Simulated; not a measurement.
# SrAg2As2, PBE: a self-consistent calculation at fixed positions

Program: an electronic-structure code (development build), plane waves with its own PAW datasets. The cell is a known structure type with other elements put in, at an estimated volume. It was generated, and needn't be a real material.

## Input

Lengths are in Å, energies in eV and positions fractional. Keys for the starting density, mixing and convergence are left out.

```yaml
crystal:
  lattice:
    - [0.0, 4.539153, 0.0]
    - [4.539153, 0.0, 0.0]
    - [2.269577, 2.269577, -5.358814]
  atoms:
    - { symbol: Sr, position: [0.0, 0.0, 0.0] }
    - { symbol: Ag, position: [0.75, 0.25, 0.5] }
    - { symbol: Ag, position: [0.25, 0.75, 0.5] }
    - { symbol: As, position: [0.3842, 0.3842, 0.2316] }
    - { symbol: As, position: [0.6158, 0.6158, 0.7684] }
kpoints:
  mp_grid: { grid: [4, 4, 4], shift: [0.0, 0.0, 0.5] }
magnetization:
  spin_polarized: false
scf:
  occupations: { method: fermi_dirac }
  lower_state_search: "off"
hamiltonian:
  pseudopotentials: { kind: paw }
  xc: pbe
basis:
  ecutwfc: 420
```

## Result

- Free energy: -28439.7799 eV per cell, -5687.9560 eV per atom (its zero depends on the PAW datasets)
- Energy extrapolated to zero smearing: -28439.7530 eV per cell
- Valence electrons: 78
- k-points at the start of the run: 11
- Spin: not polarised

Electrons near each atom are the smooth valence density's integral over a sphere (radii in Å: Sr 1.40, Ag 1.40, As 1.40). The spheres may overlap, only waves up to 11 Å⁻¹ are summed, and the values aren't ionic charges.

| Atom | Electrons |
|---|---|
| Sr 1 | 7.99 |
| Ag 2 | 18.11 |
| Ag 3 | 18.11 |
| As 4 | 14.12 |
| As 5 | 14.12 |

Long-wave Fourier components of the smooth valence density, as its integral over the cell times exp(-iG·r), in electrons:

| h k l | d, Å | Re | Im |
|---|---|---|---|
| 0 0 1 | 5.359 | -22.7 | 0.00 |
| 0 1 0 | 4.180 | -11.6 | 0.00 |
| 0 1 1 | 4.180 | -11.6 | 0.00 |
| 1 0 0 | 4.180 | -11.6 | 0.00 |
| 1 0 1 | 4.180 | -11.6 | 0.00 |
| 1 1 1 | 3.210 | -0.58 | 0.00 |
| 1 -1 0 | 3.210 | -0.58 | 0.00 |
| 0 1 2 | 2.807 | 15.3 | 0.00 |
| 0 1 -1 | 2.807 | 15.3 | 0.00 |
| 1 0 2 | 2.807 | 15.3 | 0.00 |
| 1 0 -1 | 2.807 | 15.3 | 0.00 |
| 1 1 0 | 2.753 | 29.9 | 0.00 |
| 1 1 2 | 2.753 | 29.9 | 0.00 |
| 1 -1 1 | 2.753 | 29.9 | 0.00 |

This state isn't known to be the ground state.
